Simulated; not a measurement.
# Bi4Cl4S4, a composed functional: a self-consistent calculation at fixed positions

Program: an electronic-structure code (development build), plane waves with its own PAW datasets. The cell is disordered. It was generated, and needn't be a real material.

## Input

Lengths are in Å, energies in eV and positions fractional. Keys for the starting density, mixing and convergence are left out.

```yaml
crystal:
  lattice:
    - [6.502774, 0.033538, -0.827695]
    - [-1.116708, 7.567841, -0.771096]
    - [-0.433604, 0.876981, 6.544541]
  atoms:
    - { symbol: Bi, position: [0.956674, 0.273491, 0.915252] }
    - { symbol: Bi, position: [0.231502, 0.197777, 0.531179] }
    - { symbol: Bi, position: [0.570505, 0.579293, 0.571912] }
    - { symbol: Bi, position: [0.71193, 0.201925, 0.412015] }
    - { symbol: Cl, position: [0.479317, 0.149249, 0.967514] }
    - { symbol: Cl, position: [0.703273, 0.907239, 0.837774] }
    - { symbol: Cl, position: [0.939957, 0.931828, 0.230744] }
    - { symbol: Cl, position: [0.783505, 0.583382, 0.089676] }
    - { symbol: S, position: [0.30361, 0.557937, 0.126532] }
    - { symbol: S, position: [0.24339, 0.832095, 0.832776] }
    - { symbol: S, position: [0.363077, 0.884528, 0.317929] }
    - { symbol: S, position: [0.029973, 0.640677, 0.484533] }
kpoints:
  mp_grid: { grid: [3, 3, 3], shift: [0.5, 0.5, 0.5] }
magnetization:
  spin_polarized: false
scf:
  occupations: { method: fermi_dirac }
  lower_state_search: "off"
hamiltonian:
  pseudopotentials: { kind: paw }
  xc: { exchange: { b88: 0.1, rpbe: 0.9 }, correlation: lda }
basis:
  ecutwfc: 420
```

## Result

- Free energy: -58143.4243 eV per cell, -4845.2854 eV per atom (its zero depends on the PAW datasets)
- Energy extrapolated to zero smearing: -58143.2579 eV per cell
- Valence electrons: 112
- k-points at the start of the run: 14
- Spin: not polarised

Electrons near each atom are the smooth valence density's integral over a sphere (radii in Å: Bi 1.40, Cl 1.28, S 1.32). The spheres may overlap, only waves up to 11 Å⁻¹ are summed, and the values aren't ionic charges.

| Atom | Electrons |
|---|---|
| Bi 1 | 12.54 |
| Bi 2 | 12.63 |
| Bi 3 | 12.53 |
| Bi 4 | 12.62 |
| Cl 5 | 6.18 |
| Cl 6 | 6.17 |
| Cl 7 | 6.15 |
| Cl 8 | 6.14 |
| S 9 | 4.98 |
| S 10 | 4.87 |
| S 11 | 4.99 |
| S 12 | 4.92 |

Long-wave Fourier components of the smooth valence density, as its integral over the cell times exp(-iG·r), in electrons:

| h k l | d, Å | Re | Im |
|---|---|---|---|
| 0 1 0 | 7.626 | 2.23 | -13.6 |
| 0 0 1 | 6.497 | -9.68 | 0.58 |
| 1 0 0 | 6.390 | -1.46 | 7.24 |
| 1 -1 0 | 5.218 | 0.86 | 2.99 |
| 1 0 -1 | 5.048 | 8.52 | 5.81 |
| 0 1 1 | 4.988 | 5.28 | 1.63 |
| 0 1 -1 | 4.904 | 0.20 | 5.45 |
| 1 1 0 | 4.630 | 4.21 | -10.8 |
| 1 -1 -1 | 4.438 | -4.57 | 2.12 |
| 1 0 1 | 4.184 | 12.4 | 1.81 |
| 1 1 -1 | 4.013 | -15.8 | 7.68 |
| 0 2 0 | 3.813 | -13.2 | -16.4 |
| 1 -1 1 | 3.778 | -16.0 | 12.5 |
| 1 1 1 | 3.567 | 5.18 | -6.07 |

This state isn't known to be the ground state.
